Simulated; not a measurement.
# Pt3In3Gd3, r2SCAN: a self-consistent calculation at fixed positions

Program: an electronic-structure code (development build), plane waves with its own PAW datasets. The cell matches entry 1523607 of the Crystallography Open Database, at 1.022 times its volume per atom.

## Input

Lengths are in Å, energies in eV and positions fractional. Keys for the starting density, mixing and convergence are left out.

```yaml
crystal:
  lattice:
    - [3.814165, 6.606328, 0.0]
    - [-3.814165, 6.606328, 0.0]
    - [0.0, 0.0, 3.945619]
  atoms:
    - { symbol: Pt, position: [0.0, 0.0, 0.5] }
    - { symbol: In, position: [0.245, 0.755, 0.0] }
    - { symbol: In, position: [0.755, 0.0, 0.0] }
    - { symbol: In, position: [0.0, 0.245, 0.0] }
    - { symbol: Gd, position: [0.585, 0.415, 0.5] }
    - { symbol: Gd, position: [0.415, 0.0, 0.5] }
    - { symbol: Gd, position: [0.0, 0.585, 0.5] }
    - { symbol: Pt, position: [0.3333, 0.3334, 0.0] }
    - { symbol: Pt, position: [0.6667, 0.6666, 0.0] }
kpoints:
  mp_grid: { grid: [3, 3, 5], shift: [0.0, 0.0, 0.0] }
magnetization:
  spin_polarized: false
scf:
  occupations: { method: fermi_dirac }
  lower_state_search: standard
hamiltonian:
  pseudopotentials: { kind: paw }
  xc: r2scan
basis:
  ecutwfc: 500
```

## Result

- Free energy: -82470.0657 eV per cell, -9163.3406 eV per atom (its zero depends on the PAW datasets)
- Energy extrapolated to zero smearing: -82469.8287 eV per cell
- Valence electrons: 147
- k-points at the start of the run: 23 (the crystal's symmetry wasn't imposed)
- Spin: not polarised

Electrons near each atom are the smooth valence density's integral over a sphere (radii in Å: Pt 1.40, In 1.40, Gd 1.40). The spheres may overlap, only waves up to 11 Å⁻¹ are summed, and the values aren't ionic charges.

| Atom | Electrons |
|---|---|
| Pt 1 | 17.19 |
| In 2 | 11.61 |
| In 3 | 11.61 |
| In 4 | 11.61 |
| Gd 5 | 15.86 |
| Gd 6 | 15.86 |
| Gd 7 | 15.86 |
| Pt 8 | 17.06 |
| Pt 9 | 17.06 |

Long-wave Fourier components of the smooth valence density, as its integral over the cell times exp(-iG·r), in electrons:

| h k l | d, Å | Re | Im |
|---|---|---|---|
| 1 1 0 | 6.606 | 0.78 | 0.00 |
| 0 1 0 | 6.606 | 0.76 | 0.00 |
| 1 0 0 | 6.606 | 0.78 | 0.00 |
| 0 0 1 | 3.946 | 2.97 | 0.00 |
| 1 2 0 | 3.814 | 15.3 | -6.16 |
| 2 1 0 | 3.814 | 15.3 | 6.16 |
| 1 -1 0 | 3.814 | 15.3 | -6.16 |
| 1 1 1 | 3.387 | -7.09 | 0.00 |
| 1 1 -1 | 3.387 | -7.08 | 0.00 |
| 0 1 1 | 3.387 | -7.10 | 0.00 |
| 0 1 -1 | 3.387 | -7.10 | 0.00 |
| 1 0 1 | 3.387 | -7.08 | 0.01 |
| 1 0 -1 | 3.387 | -7.09 | 0.00 |
| 2 2 0 | 3.303 | 14.2 | 0.00 |

This state isn't known to be the ground state.
